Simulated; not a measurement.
# Zn8Sb8, BLYP: a self-consistent calculation at fixed positions

Program: an electronic-structure code (development build), plane waves with its own PAW datasets. The cell is strained, with displaced atoms. It was generated, and needn't be a real material.

## Input

Lengths are in Å, energies in eV and positions fractional. Keys for the starting density, mixing and convergence are left out.

```yaml
crystal:
  lattice:
    - [6.168018, -0.010921, 0.075508]
    - [-0.013596, 7.770075, -0.06301]
    - [0.098545, -0.066055, 8.461526]
  atoms:
    - { symbol: Zn, position: [0.452513, 0.11665, 0.864674] }
    - { symbol: Zn, position: [0.055923, 0.897054, 0.371045] }
    - { symbol: Zn, position: [0.942713, 0.378583, 0.13502] }
    - { symbol: Zn, position: [0.529884, 0.606231, 0.633287] }
    - { symbol: Zn, position: [0.545797, 0.885718, 0.146101] }
    - { symbol: Zn, position: [0.972245, 0.119078, 0.64828] }
    - { symbol: Zn, position: [0.049941, 0.605688, 0.8742] }
    - { symbol: Zn, position: [0.451276, 0.377291, 0.361226] }
    - { symbol: Sb, position: [0.15403, 0.072076, 0.105899] }
    - { symbol: Sb, position: [0.35406, 0.914568, 0.61589] }
    - { symbol: Sb, position: [0.628742, 0.389916, 0.886314] }
    - { symbol: Sb, position: [0.869545, 0.600576, 0.402552] }
    - { symbol: Sb, position: [0.855904, 0.91315, 0.896121] }
    - { symbol: Sb, position: [0.641755, 0.088856, 0.388156] }
    - { symbol: Sb, position: [0.369666, 0.570555, 0.101617] }
    - { symbol: Sb, position: [0.142794, 0.413713, 0.610093] }
kpoints:
  mp_grid: { grid: [3, 3, 2], shift: [0.0, 0.5, 0.0] }
magnetization:
  spin_polarized: false
scf:
  occupations: { method: fermi_dirac }
  lower_state_search: "off"
hamiltonian:
  pseudopotentials: { kind: paw }
  xc: blyp
basis:
  ecutwfc: 420
```

## Result

- Free energy: -78637.6633 eV per cell, -4914.8540 eV per atom (its zero depends on the PAW datasets)
- Energy extrapolated to zero smearing: -78637.6458 eV per cell
- Valence electrons: 216
- k-points at the start of the run: 10
- Spin: not polarised

Electrons near each atom are the smooth valence density's integral over a sphere (radii in Å: Zn 1.40, Sb 1.40). The spheres may overlap, only waves up to 11 Å⁻¹ are summed, and the values aren't ionic charges.

| Atom | Electrons |
|---|---|
| Zn 1 | 11.37 |
| Zn 2 | 11.21 |
| Zn 3 | 11.08 |
| Zn 4 | 11.16 |
| Zn 5 | 11.20 |
| Zn 6 | 11.20 |
| Zn 7 | 11.14 |
| Zn 8 | 11.19 |
| Sb 9 | 13.19 |
| Sb 10 | 13.19 |
| Sb 11 | 13.23 |
| Sb 12 | 13.14 |
| Sb 13 | 13.17 |
| Sb 14 | 13.19 |
| Sb 15 | 13.16 |
| Sb 16 | 13.20 |

Long-wave Fourier components of the smooth valence density, as its integral over the cell times exp(-iG·r), in electrons:

| h k l | d, Å | Re | Im |
|---|---|---|---|
| 0 0 1 | 8.459 | 0.96 | 1.51 |
| 0 1 0 | 7.769 | 1.86 | -3.67 |
| 1 0 0 | 6.167 | -1.97 | -4.14 |
| 0 1 -1 | 5.768 | -1.05 | -0.47 |
| 0 1 1 | 5.677 | 2.05 | -3.75 |
| 1 0 1 | 5.041 | 0.68 | 2.46 |
| 1 0 -1 | 4.928 | -4.11 | 0.15 |
| 1 -1 0 | 4.838 | 0.87 | -2.71 |
| 1 1 0 | 4.822 | 1.60 | 2.95 |
| 1 -1 1 | 4.252 | -1.51 | 0.11 |
| 0 0 2 | 4.229 | 8.26 | 0.39 |
| 1 1 1 | 4.205 | 1.82 | 2.89 |
| 1 1 -1 | 4.174 | 1.16 | 0.47 |
| 1 -1 -1 | 4.149 | 0.77 | 0.41 |

This state isn't known to be the ground state.
